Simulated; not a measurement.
# Rh3Pa, revPBE with spin-orbit coupling: a self-consistent calculation at fixed positions

Program: an electronic-structure code (development build), plane waves with its own PAW datasets. The cell matches entry 1523566 of the Crystallography Open Database, at 1.044 times its volume per atom.

## Input

Lengths are in Å, energies in eV and positions fractional. Keys for the starting density, mixing and convergence are left out.

```yaml
crystal:
  lattice:
    - [4.096018, 0.0, 0.0]
    - [0.0, 4.096018, 0.0]
    - [0.0, 0.0, 4.096018]
  atoms:
    - { symbol: Rh, position: [0.0, 0.5, 0.5] }
    - { symbol: Rh, position: [0.5, 0.0, 0.5] }
    - { symbol: Rh, position: [0.5, 0.5, 0.0] }
    - { symbol: Pa, position: [0.0, 0.0, 0.0] }
kpoints:
  mp_grid: { grid: [5, 5, 5], shift: [0.5, 0.5, 0.5] }
magnetization:
  noncollinear: true
  spin_orbit: true
scf:
  occupations: { method: fermi_dirac }
hamiltonian:
  pseudopotentials: { kind: paw_fr }
  xc: revpbe
basis:
  ecutwfc: 420
```

## Result

- Free energy: -32973.5928 eV per cell, -8243.3982 eV per atom (its zero depends on the PAW datasets)
- Energy extrapolated to zero smearing: -32973.5298 eV per cell
- Valence electrons: 64
- k-points at the start of the run: 10
- Spin: spinor wavefunctions, with every site's spin moment under 0.01 μB

Electrons near each atom are the smooth valence density's integral over a sphere (radii in Å: Rh 1.40, Pa 1.40). The spheres may overlap, only waves up to 11 Å⁻¹ are summed, and the values aren't ionic charges.

| Atom | Electrons |
|---|---|
| Rh 1 | 16.32 |
| Rh 2 | 16.32 |
| Rh 3 | 16.32 |
| Pa 4 | 9.85 |

Long-wave Fourier components of the smooth valence density, as its integral over the cell times exp(-iG·r), in electrons:

| h k l | d, Å | Re | Im |
|---|---|---|---|
| 0 0 1 | 4.096 | -5.85 | 0.00 |
| 0 1 0 | 4.096 | -5.85 | 0.00 |
| 1 0 0 | 4.096 | -5.85 | 0.00 |
| 0 1 1 | 2.896 | -6.02 | 0.00 |
| 0 1 -1 | 2.896 | -6.02 | 0.00 |
| 1 0 1 | 2.896 | -6.02 | 0.00 |
| 1 0 -1 | 2.896 | -6.02 | 0.00 |
| 1 1 0 | 2.896 | -6.02 | 0.00 |
| 1 -1 0 | 2.896 | -6.02 | 0.00 |
| 1 1 1 | 2.365 | 27.8 | 0.00 |
| 1 1 -1 | 2.365 | 27.8 | 0.00 |
| 1 -1 1 | 2.365 | 27.8 | 0.00 |
| 1 -1 -1 | 2.365 | 27.8 | 0.00 |
| 0 0 2 | 2.048 | 22.4 | 0.00 |

This state isn't known to be the ground state.
